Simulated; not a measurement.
# DyAu3B, r2SCAN: a self-consistent calculation at fixed positions

Program: an electronic-structure code (development build), plane waves with its own PAW datasets. The cell is a known structure type with other elements put in, at an estimated volume. It was generated, and needn't be a real material.

## Input

Lengths are in Å, energies in eV and positions fractional. Keys for the starting density, mixing and convergence are left out.

```yaml
crystal:
  lattice:
    - [4.378894, 0.0, 0.0]
    - [0.0, 4.378894, 0.0]
    - [0.0, 0.0, 4.378894]
  atoms:
    - { symbol: Dy, position: [0.0, 0.0, 0.0] }
    - { symbol: Au, position: [0.0, 0.5, 0.5] }
    - { symbol: Au, position: [0.5, 0.0, 0.5] }
    - { symbol: Au, position: [0.5, 0.5, 0.0] }
    - { symbol: B, position: [0.5, 0.5, 0.5] }
kpoints:
  mp_grid: { grid: [4, 4, 4], shift: [0.0, 0.0, 0.0] }
magnetization:
  spin_polarized: false
scf:
  occupations: { method: cold, width: 0.1104 }
hamiltonian:
  pseudopotentials: { kind: paw }
  xc: r2scan
basis:
  ecutwfc: 500
```

## Result

- Free energy: -50261.5508 eV per cell, -10052.3102 eV per atom (its zero depends on the PAW datasets)
- Energy extrapolated to zero smearing: -50261.5284 eV per cell
- Valence electrons: 80
- k-points at the start of the run: 36 (the crystal's symmetry wasn't imposed)
- Spin: not polarised

Electrons near each atom are the smooth valence density's integral over a sphere (radii in Å: Dy 1.40, Au 1.40, B 1.15). The spheres may overlap, only waves up to 11 Å⁻¹ are summed, and the values aren't ionic charges.

| Atom | Electrons |
|---|---|
| Dy 1 | 17.85 |
| Au 2 | 18.10 |
| Au 3 | 18.10 |
| Au 4 | 18.10 |
| B 5 | 3.14 |

Long-wave Fourier components of the smooth valence density, as its integral over the cell times exp(-iG·r), in electrons:

| h k l | d, Å | Re | Im |
|---|---|---|---|
| 0 0 1 | 4.379 | -1.47 | 0.00 |
| 0 1 0 | 4.379 | -1.47 | 0.00 |
| 1 0 0 | 4.379 | -1.47 | 0.00 |
| 0 1 1 | 3.096 | 2.28 | 0.00 |
| 0 1 -1 | 3.096 | 2.28 | 0.00 |
| 1 0 1 | 3.096 | 2.28 | 0.00 |
| 1 0 -1 | 3.096 | 2.28 | 0.00 |
| 1 1 0 | 3.096 | 2.28 | 0.00 |
| 1 -1 0 | 3.096 | 2.28 | 0.00 |
| 1 1 1 | 2.528 | 39.6 | 0.00 |
| 1 1 -1 | 2.528 | 39.6 | 0.00 |
| 1 -1 1 | 2.528 | 39.6 | 0.00 |
| 1 -1 -1 | 2.528 | 39.6 | 0.00 |
| 0 0 2 | 2.189 | 34.6 | 0.00 |

This state isn't known to be the ground state.
